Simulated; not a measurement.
# Hf2Si2S2, PBE: a self-consistent calculation at fixed positions

Program: an electronic-structure code (development build), plane waves with its own PAW datasets. The cell is a known structure type with other elements put in, then strained and with its atoms displaced. It was generated, and needn't be a real material.

## Input

Lengths are in Å, energies in eV and positions fractional. Keys for the starting density, mixing and convergence are left out.

```yaml
crystal:
  lattice:
    - [3.54822, -0.0041, -0.00748]
    - [-0.0041, 3.547317, -0.000603]
    - [-0.017143, -0.001382, 8.140067]
  atoms:
    - { symbol: Hf, position: [0.974707, 0.487188, 0.264981] }
    - { symbol: Hf, position: [0.536189, 0.048042, 0.758488] }
    - { symbol: Si, position: [0.010684, 0.936271, 0.012717] }
    - { symbol: Si, position: [0.537518, 0.59098, 0.039735] }
    - { symbol: S, position: [0.997818, 0.487294, 0.614987] }
    - { symbol: S, position: [0.473784, 0.933319, 0.393036] }
kpoints:
  mp_grid: { grid: [5, 5, 3], shift: [0.0, 0.5, 0.5] }
magnetization:
  spin_polarized: false
scf:
  occupations: { method: fermi_dirac }
  lower_state_search: "off"
hamiltonian:
  pseudopotentials: { kind: paw }
  xc: pbe
basis:
  ecutwfc: 420
```

## Result

- Free energy: -34523.0761 eV per cell, -5753.8460 eV per atom (its zero depends on the PAW datasets)
- Energy extrapolated to zero smearing: -34523.0585 eV per cell
- Valence electrons: 72
- k-points at the start of the run: 38
- Spin: not polarised

Electrons near each atom are the smooth valence density's integral over a sphere (radii in Å: Hf 1.40, Si 1.40, S 1.32). The spheres may overlap, only waves up to 11 Å⁻¹ are summed, and the values aren't ionic charges.

| Atom | Electrons |
|---|---|
| Hf 1 | 24.16 |
| Hf 2 | 23.91 |
| Si 3 | 3.98 |
| Si 4 | 4.03 |
| S 5 | 5.40 |
| S 6 | 5.42 |

Long-wave Fourier components of the smooth valence density, as the integral over the cell of the density times exp(-iG·r), in electrons:

| h k l | d, Å | Re | Im |
|---|---|---|---|
| 0 0 1 | 8.140 | -2.51 | -0.85 |
| 0 0 2 | 4.070 | -35.2 | 4.61 |
| 1 0 0 | 3.548 | 0.40 | 7.19 |
| 0 1 0 | 3.547 | -1.02 | -4.56 |
| 1 0 -1 | 3.258 | -0.99 | 32.3 |
| 0 1 -1 | 3.252 | -2.29 | -31.7 |
| 0 1 1 | 3.252 | 8.02 | 32.4 |
| 1 0 1 | 3.248 | -3.97 | -31.1 |
| 0 0 3 | 2.713 | 5.25 | -1.27 |
| 1 0 -2 | 2.680 | 0.18 | -3.32 |
| 0 1 -2 | 2.675 | 0.90 | 3.96 |
| 0 1 2 | 2.674 | 0.77 | 9.75 |
| 1 0 2 | 2.669 | -0.54 | -8.72 |
| 1 -1 0 | 2.511 | -32.7 | -1.85 |

This state isn't known to be the ground state.
